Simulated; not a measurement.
# Cd4P6Br2, LDA with spin-orbit coupling: a self-consistent calculation at fixed positions

Program: an electronic-structure code (development build), plane waves with its own PAW datasets. The cell matches entry 1001296 of the Crystallography Open Database, at 0.976 times its volume per atom.

## Input

Lengths are in Å, energies in eV and positions fractional. Keys for the starting density, mixing and convergence are left out.

```yaml
crystal:
  lattice:
    - [4.005239, 4.506576, 0.0]
    - [4.005239, -4.506576, 0.0]
    - [1.336005, 0.0, -7.35154]
  atoms:
    - { symbol: Cd, position: [0.147, 0.853, 0.0] }
    - { symbol: Cd, position: [0.853, 0.147, 0.5] }
    - { symbol: Cd, position: [0.651, 0.357, 0.92] }
    - { symbol: Cd, position: [0.357, 0.651, 0.42] }
    - { symbol: P, position: [0.168, 0.092, 0.685] }
    - { symbol: P, position: [0.092, 0.168, 0.185] }
    - { symbol: P, position: [0.042, 0.458, 0.995] }
    - { symbol: P, position: [0.458, 0.042, 0.495] }
    - { symbol: P, position: [0.418, 0.338, 0.21] }
    - { symbol: P, position: [0.338, 0.418, 0.71] }
    - { symbol: Br, position: [0.623, 0.875, 0.93] }
    - { symbol: Br, position: [0.875, 0.623, 0.43] }
kpoints:
  mp_grid: { grid: [3, 3, 3], shift: [0.5, 0.5, 0.0] }
magnetization:
  noncollinear: true
  spin_orbit: true
scf:
  occupations: { method: gaussian, width: 0.065 }
hamiltonian:
  pseudopotentials: { kind: paw_fr }
  xc: lda
basis:
  ecutwfc: 420
```

## Result

- Free energy: -42228.0525 eV per cell, -3519.0044 eV per atom (its zero depends on the PAW datasets)
- Energy extrapolated to zero smearing: -42228.0525 eV per cell
- Valence electrons: 124
- k-points at the start of the run: 10
- Spin: spinor wavefunctions, with every site's spin moment under 0.01 μB

Electrons near each atom are the smooth valence density's integral over a sphere (radii in Å: Cd 1.40, P 1.39, Br 1.40). The spheres may overlap, only waves up to 11 Å⁻¹ are summed, and the values aren't ionic charges.

| Atom | Electrons |
|---|---|
| Cd 1 | 18.87 |
| Cd 2 | 18.87 |
| Cd 3 | 18.86 |
| Cd 4 | 18.86 |
| P 5 | 4.80 |
| P 6 | 4.80 |
| P 7 | 4.59 |
| P 8 | 4.59 |
| P 9 | 4.58 |
| P 10 | 4.58 |
| Br 11 | 6.03 |
| Br 12 | 6.03 |

Long-wave Fourier components of the smooth valence density, as the integral over the cell of the density times exp(-iG·r), in electrons:

| h k l | d, Å | Re | Im |
|---|---|---|---|
| 0 1 0 | 5.933 | -0.33 | -4.10 |
| 1 0 0 | 5.933 | -0.33 | -4.10 |
| 0 1 1 | 4.954 | 10.0 | 5.12 |
| 1 0 1 | 4.954 | -10.0 | -5.12 |
| 1 -1 0 | 4.507 | -12.4 | 0.00 |
| 0 1 -1 | 4.340 | -11.1 | 0.33 |
| 1 0 -1 | 4.340 | 11.1 | -0.33 |
| 1 1 0 | 3.941 | 48.2 | -1.65 |
| 1 -1 1 | 3.842 | 10.5 | -45.3 |
| 1 -1 -1 | 3.842 | -10.5 | -45.3 |
| 0 0 2 | 3.676 | 48.5 | 25.7 |
| 1 0 2 | 3.332 | 1.16 | -8.50 |
| 0 1 2 | 3.332 | 1.16 | -8.50 |
| 0 2 0 | 2.966 | -11.6 | 0.30 |

This state isn't known to be the ground state.
